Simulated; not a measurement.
# GaMn3N, PBE: a self-consistent calculation at fixed positions

Program: an electronic-structure code (development build), plane waves with its own PAW datasets. The cell is strained, with displaced atoms. It was generated, and needn't be a real material.

## Input

Lengths are in Å, energies in eV and positions fractional. Keys for the starting density, mixing and convergence are left out.

```yaml
crystal:
  lattice:
    - [3.981845, 0.105138, -0.01931]
    - [0.105138, 3.97618, 0.001685]
    - [-0.01931, 0.001685, 4.055942]
  atoms:
    - { symbol: Ga, position: [0.015034, 0.99706, 0.995116] }
    - { symbol: Mn, position: [0.975353, 0.488125, 0.494482] }
    - { symbol: Mn, position: [0.497637, 0.989545, 0.482653] }
    - { symbol: Mn, position: [0.506255, 0.518042, 0.00586] }
    - { symbol: "N", position: [0.509523, 0.495624, 0.5206] }
kpoints:
  mp_grid: { grid: [5, 5, 5], shift: [0.0, 0.5, 0.0] }
magnetization:
  spin_polarized: false
scf:
  occupations: { method: fermi_dirac }
  lower_state_search: "off"
hamiltonian:
  pseudopotentials: { kind: paw }
  xc: pbe
basis:
  ecutwfc: 420
```

## Result

- Free energy: -15863.3815 eV per cell, -3172.6763 eV per atom (its zero depends on the PAW datasets)
- Energy extrapolated to zero smearing: -15863.2287 eV per cell
- Valence electrons: 63
- k-points at the start of the run: 63
- Spin: not polarised

Electrons near each atom are the smooth valence density's integral over a sphere (radii in Å: Ga 1.40, Mn 1.40, N 1.02). The spheres may overlap, only waves up to 11 Å⁻¹ are summed, and the values aren't ionic charges.

| Atom | Electrons |
|---|---|
| Ga 1 | 11.97 |
| Mn 2 | 14.79 |
| Mn 3 | 14.73 |
| Mn 4 | 14.67 |
| N 5 | 5.05 |

Long-wave Fourier components of the smooth valence density, as the integral over the cell of the density times exp(-iG·r), in electrons:

| h k l | d, Å | Re | Im |
|---|---|---|---|
| 0 0 1 | 4.056 | -5.50 | -1.37 |
| 1 0 0 | 3.978 | -5.72 | 1.43 |
| 0 1 0 | 3.972 | -5.46 | 1.35 |
| 1 1 0 | 2.888 | 2.06 | -5.52 |
| 1 0 -1 | 2.854 | 1.84 | -3.04 |
| 0 1 1 | 2.840 | 2.06 | 0.96 |
| 0 1 -1 | 2.836 | 1.86 | 2.02 |
| 1 0 1 | 2.826 | 1.93 | -1.08 |
| 1 -1 0 | 2.739 | 1.78 | -0.82 |
| 1 1 -1 | 2.359 | 31.1 | -0.65 |
| 1 1 1 | 2.346 | 30.6 | 2.36 |
| 1 -1 -1 | 2.278 | 30.2 | -1.22 |
| 1 -1 1 | 2.262 | 30.2 | 1.70 |
| 0 0 2 | 2.028 | 31.6 | 1.47 |

This state isn't known to be the ground state. Spin polarisation was switched off, and a magnetic state may lie much lower.
